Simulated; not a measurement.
# Sc4Ca2O8, a composed functional: a self-consistent calculation at fixed positions

Program: an electronic-structure code (development build), plane waves with its own PAW datasets. The cell is a known structure type with other elements put in, then strained and with its atoms displaced. It was generated, and needn't be a real material.

## Input

Lengths are in Å, energies in eV and positions fractional. Keys for the starting density, mixing and convergence are left out.

```yaml
crystal:
  lattice:
    - [0.022201, 0.039122, 3.184752]
    - [0.031208, -10.335293, -0.124452]
    - [5.041761, 0.004346, 1.626808]
  atoms:
    - { symbol: Sc, position: [0.908256, 0.912392, 0.286302] }
    - { symbol: Sc, position: [0.132047, 0.079108, 0.705469] }
    - { symbol: Sc, position: [0.900774, 0.564213, 0.228754] }
    - { symbol: Sc, position: [0.16823, 0.429431, 0.75978] }
    - { symbol: Ca, position: [0.61615, 0.741904, 0.789431] }
    - { symbol: Ca, position: [0.333101, 0.234292, 0.203576] }
    - { symbol: O, position: [0.571932, 0.011316, 0.996251] }
    - { symbol: O, position: [0.495515, 0.500815, 0.984538] }
    - { symbol: O, position: [0.034183, 0.755641, 0.152708] }
    - { symbol: O, position: [0.042088, 0.260614, 0.834247] }
    - { symbol: O, position: [0.778263, 0.079328, 0.460531] }
    - { symbol: O, position: [0.185377, 0.879459, 0.553416] }
    - { symbol: O, position: [0.78378, 0.394072, 0.497936] }
    - { symbol: O, position: [0.24457, 0.609595, 0.507238] }
kpoints:
  mp_grid: { grid: [6, 2, 4], shift: [0.5, 0.0, 0.0] }
magnetization:
  spin_polarized: false
scf:
  occupations: { method: fermi_dirac, width: 0.0347 }
  lower_state_search: "off"
hamiltonian:
  pseudopotentials: { kind: paw }
  xc: { exchange: r2scan, correlation: pbesol }
basis:
  ecutwfc: 500
```

## Result

- Free energy: -16812.8211 eV per cell, -1200.9158 eV per atom (its zero depends on the PAW datasets)
- Energy extrapolated to zero smearing: -16812.8211 eV per cell
- Valence electrons: 112
- k-points at the start of the run: 24
- Spin: not polarised

Electrons near each atom are the smooth valence density's integral over a sphere (radii in Å: Sc 1.40, Ca 1.40, O 0.95). The spheres may overlap, only waves up to 11 Å⁻¹ are summed, and the values aren't ionic charges.

| Atom | Electrons |
|---|---|
| Sc 1 | 10.72 |
| Sc 2 | 10.23 |
| Sc 3 | 10.03 |
| Sc 4 | 10.67 |
| Ca 5 | 8.57 |
| Ca 6 | 8.45 |
| O 7 | 5.71 |
| O 8 | 5.85 |
| O 9 | 5.89 |
| O 10 | 5.87 |
| O 11 | 5.89 |
| O 12 | 5.81 |
| O 13 | 5.75 |
| O 14 | 5.73 |

Long-wave Fourier components of the smooth valence density, as its integral over the cell times exp(-iG·r), in electrons:

| h k l | d, Å | Re | Im |
|---|---|---|---|
| 0 1 0 | 10.333 | -0.40 | 1.15 |
| 0 2 0 | 5.166 | 10.5 | -0.21 |
| 0 0 1 | 5.030 | -3.45 | 1.69 |
| 0 1 1 | 4.534 | 3.00 | -2.87 |
| 0 1 -1 | 4.512 | -12.4 | 0.67 |
| 0 2 1 | 3.615 | -6.85 | -1.65 |
| 0 2 -1 | 3.593 | -2.88 | -1.39 |
| 0 3 0 | 3.444 | -3.01 | -2.90 |
| 1 0 1 | 3.048 | 0.70 | -3.93 |
| 1 0 0 | 3.023 | 14.8 | -4.28 |
| 1 -1 1 | 2.940 | -13.0 | 4.44 |
| 1 -1 0 | 2.921 | 7.61 | 2.21 |
| 1 1 1 | 2.906 | 5.64 | 1.65 |
| 1 1 0 | 2.882 | -3.17 | 3.59 |

This state isn't known to be the ground state.
